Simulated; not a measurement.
# RbCuO3, HSE06: a self-consistent calculation at fixed positions

Program: an electronic-structure code (development build), plane waves with its own PAW datasets. The cell is a known structure type with other elements put in, at an estimated volume. It was generated, and needn't be a real material.

## Input

Lengths are in Å, energies in eV and positions fractional. Keys for the starting density, mixing and convergence are left out.

```yaml
crystal:
  lattice:
    - [-3.92990678, 0.0, 0.0]
    - [0.0, -2.86432537, 2.88548117]
    - [0.0, 2.86432537, 2.88548117]
  atoms:
    - { symbol: Rb, position: [0.0, 0.02736, 0.02736] }
    - { symbol: Cu, position: [0.5, 0.5057, 0.5057], spin: 1.0 }
    - { symbol: O, position: [0.0, 0.5487, 0.5487] }
    - { symbol: O, position: [0.5, 0.0581, 0.5403] }
    - { symbol: O, position: [0.5, 0.5403, 0.0581] }
kpoints:
  mp_grid: { grid: [5, 5, 5], shift: [0, 0, 0] }
magnetization:
  spin_polarized: true
scf:
  occupations: { method: cold, width: 0.251 }
hamiltonian:
  pseudopotentials: { kind: paw }
  xc: hse06
basis:
  ecutwfc: 420
```

## Result

- Free energy: -11588.1856 eV per cell, -2317.6371 eV per atom (its zero depends on the PAW datasets)
- Energy extrapolated to zero smearing: -11588.1856 eV per cell
- Valence electrons: 46
- k-points at the start of the run: 27
- Spin: collinear
- Total spin moment of the cell: about 4.0 μB

Electrons near each atom are the smooth valence density's integral over a sphere (radii in Å: Rb 1.40, Cu 1.40, O 0.95). The spheres may overlap, only waves up to 11 Å⁻¹ are summed, and the values aren't ionic charges. The spin moments are the program's own, from other spheres that don't overlap.

| Atom | Electrons | Spin moment, μB |
|---|---|---|
| Rb 1 | 7.54 | 0.02 |
| Cu 2 | 19.30 | 1.00 |
| O 3 | 5.54 | 0.74 |
| O 4 | 5.46 | 0.92 |
| O 5 | 5.46 | 0.92 |

Long-wave Fourier components of the smooth valence density, as its integral over the cell times exp(-iG·r), in electrons:

| h k l | d, Å | Re | Im |
|---|---|---|---|
| 0 0 1 | 4.066 | -15.4 | 0.58 |
| 0 1 0 | 4.066 | -15.4 | 0.58 |
| 1 0 0 | 3.930 | -15.3 | 0.00 |
| 0 1 1 | 2.885 | 14.6 | 0.06 |
| 0 1 -1 | 2.864 | 13.9 | 0.00 |
| 1 0 1 | 2.826 | 13.7 | 0.64 |
| 1 0 -1 | 2.826 | 13.7 | -0.64 |
| 1 1 0 | 2.826 | 13.7 | 0.64 |
| 1 -1 0 | 2.826 | 13.7 | -0.64 |
| 1 1 1 | 2.326 | -1.25 | -6.30 |
| 1 -1 -1 | 2.326 | -1.25 | 6.30 |
| 1 1 -1 | 2.315 | 0.72 | 0.00 |
| 1 -1 1 | 2.315 | 0.72 | 0.00 |
| 0 0 2 | 2.033 | 20.4 | -6.56 |

This state isn't known to be the ground state.
